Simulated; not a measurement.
# PbTe4Ag2Rb2, r2SCAN: a self-consistent calculation at fixed positions

Program: an electronic-structure code (development build), plane waves with its own PAW datasets. The cell is a known structure type with other elements put in, at an estimated volume, with no exact symmetry. It was generated, and needn't be a real material.

## Input

Lengths are in Å, energies in eV and positions fractional. Keys for the starting density, mixing and convergence are left out.

```yaml
crystal:
  lattice:
    - [6.28376343, 0.0904068, 0.01895745]
    - [3.0365555, -7.94164085, -0.00042793]
    - [-0.01898679, -0.00851715, -6.46959687]
  atoms:
    - { symbol: Pb, position: [0.995915, 0.996273, 0.991437] }
    - { symbol: Te, position: [0.14108, 0.215706, 0.242996] }
    - { symbol: Te, position: [0.861929, 0.77963, 0.242741] }
    - { symbol: Te, position: [0.34577, 0.782805, 0.756623] }
    - { symbol: Te, position: [0.649837, 0.220317, 0.758627] }
    - { symbol: Ag, position: [0.001417, 0.002744, 0.498826] }
    - { symbol: Ag, position: [0.48612, 0.006356, 0.007712] }
    - { symbol: Rb, position: [0.499419, 0.50262, 0.262344] }
    - { symbol: Rb, position: [0.98916, 0.499307, 0.754148] }
kpoints:
  mp_grid: { grid: [3, 3, 3], shift: [0.0, 0.5, 0.0] }
magnetization:
  spin_polarized: false
scf:
  occupations: { method: fermi_dirac }
  lower_state_search: "off"
hamiltonian:
  pseudopotentials: { kind: paw }
  xc: r2scan
basis:
  ecutwfc: 500
```

## Result

- Free energy: -61668.1466 eV per cell, -6852.0163 eV per atom (its zero depends on the PAW datasets)
- Energy extrapolated to zero smearing: -61668.1082 eV per cell
- Valence electrons: 134
- k-points at the start of the run: 14
- Spin: not polarised

Electrons near each atom are the smooth valence density's integral over a sphere (radii in Å: Pb 1.40, Te 1.40, Ag 1.40, Rb 1.40). The spheres may overlap, only waves up to 11 Å⁻¹ are summed, and the values aren't ionic charges.

| Atom | Electrons |
|---|---|
| Pb 1 | 12.10 |
| Te 2 | 14.16 |
| Te 3 | 14.15 |
| Te 4 | 14.16 |
| Te 5 | 14.16 |
| Ag 6 | 18.04 |
| Ag 7 | 18.06 |
| Rb 8 | 7.45 |
| Rb 9 | 7.45 |

Long-wave Fourier components of the smooth valence density, as its integral over the cell times exp(-iG·r), in electrons:

| h k l | d, Å | Re | Im |
|---|---|---|---|
| 0 1 0 | 7.984 | 44.3 | -0.60 |
| 0 0 1 | 6.470 | 14.1 | -0.32 |
| 1 0 0 | 5.902 | 13.2 | -1.27 |
| 1 1 0 | 5.792 | 13.1 | -1.28 |
| 0 1 1 | 5.033 | 11.5 | -0.72 |
| 0 1 -1 | 5.021 | 11.1 | 0.20 |
| 1 0 -1 | 4.374 | -19.8 | 15.9 |
| 1 0 1 | 4.346 | -20.6 | -17.5 |
| 1 1 -1 | 4.325 | -21.5 | -21.1 |
| 1 1 1 | 4.305 | -21.2 | 21.6 |
| 1 -1 0 | 4.117 | 8.72 | -3.03 |
| 1 2 0 | 4.007 | 8.16 | -0.01 |
| 0 2 0 | 3.992 | 7.39 | -1.61 |
| 1 -1 -1 | 3.483 | -20.0 | 44.8 |

This state isn't known to be the ground state.
